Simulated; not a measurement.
# Rb2O2Fe, PBE0: a self-consistent calculation at fixed positions

Program: an electronic-structure code (development build), plane waves with its own PAW datasets. The cell is a known structure type with other elements put in, at an estimated volume. It was generated, and needn't be a real material.

## Input

Lengths are in Å, energies in eV and positions fractional. Keys for the starting density, mixing and convergence are left out.

```yaml
crystal:
  lattice:
    - [0.0, 4.119436, 0.0]
    - [4.119436, 0.0, 0.0]
    - [2.059718, 2.059718, -6.499532]
  atoms:
    - { symbol: Rb, position: [0.3451, 0.3451, 0.3098], spin: 0.0 }
    - { symbol: Rb, position: [0.6549, 0.6549, 0.6902], spin: 0.0 }
    - { symbol: O, position: [0.1273, 0.1273, 0.7454], spin: 0.0 }
    - { symbol: O, position: [0.8727, 0.8727, 0.2546], spin: 0.0 }
    - { symbol: Fe, position: [0.0, 0.0, 0.0], spin: 4.0 }
kpoints:
  mp_grid: { grid: [5, 5, 3], shift: [0, 0, 0] }
magnetization:
  spin_polarized: true
scf:
  occupations: { method: fermi_dirac }
hamiltonian:
  pseudopotentials: { kind: paw }
  xc: pbe0
basis:
  ecutwfc: 420
```

## Result

- Free energy: -12153.8024 eV per cell, -2430.7605 eV per atom (its zero depends on the PAW datasets)
- Energy extrapolated to zero smearing: -12153.8024 eV per cell
- Valence electrons: 46
- k-points at the start of the run: 24
- Spin: collinear
- Total spin moment of the cell: about 4.0 μB

Electrons near each atom are the smooth valence density's integral over a sphere (radii in Å: Rb 1.40, O 0.95, Fe 1.40). The spheres may overlap, only waves up to 11 Å⁻¹ are summed, and the values aren't ionic charges. The spin moments are the program's own, from other spheres that don't overlap.

| Atom | Electrons | Spin moment, μB |
|---|---|---|
| Rb 1 | 7.49 | 0.01 |
| Rb 2 | 7.49 | 0.01 |
| O 3 | 5.78 | 0.13 |
| O 4 | 5.78 | 0.13 |
| Fe 5 | 17.01 | 2.60 |

Long-wave Fourier components of the smooth valence density, as its integral over the cell times exp(-iG·r), in electrons:

| h k l | d, Å | Re | Im |
|---|---|---|---|
| 0 0 1 | 6.500 | 8.80 | 0.00 |
| 0 1 0 | 3.927 | 14.0 | 0.00 |
| 0 1 1 | 3.927 | 14.0 | 0.00 |
| 1 0 0 | 3.927 | 14.0 | 0.00 |
| 1 0 1 | 3.927 | 14.0 | 0.00 |
| 0 0 2 | 3.250 | -4.86 | 0.00 |
| 0 1 2 | 2.986 | 12.6 | 0.00 |
| 0 1 -1 | 2.986 | 12.6 | 0.00 |
| 1 0 2 | 2.986 | 12.6 | 0.00 |
| 1 0 -1 | 2.986 | 12.6 | 0.00 |
| 1 1 1 | 2.913 | 28.2 | 0.00 |
| 1 -1 0 | 2.913 | 28.2 | 0.00 |
| 1 1 0 | 2.658 | 7.66 | 0.00 |
| 1 1 2 | 2.658 | 7.66 | 0.00 |

This state isn't known to be the ground state. A hybrid can settle in a wrong state on a partly filled d or f shell, so these values are doubtful.
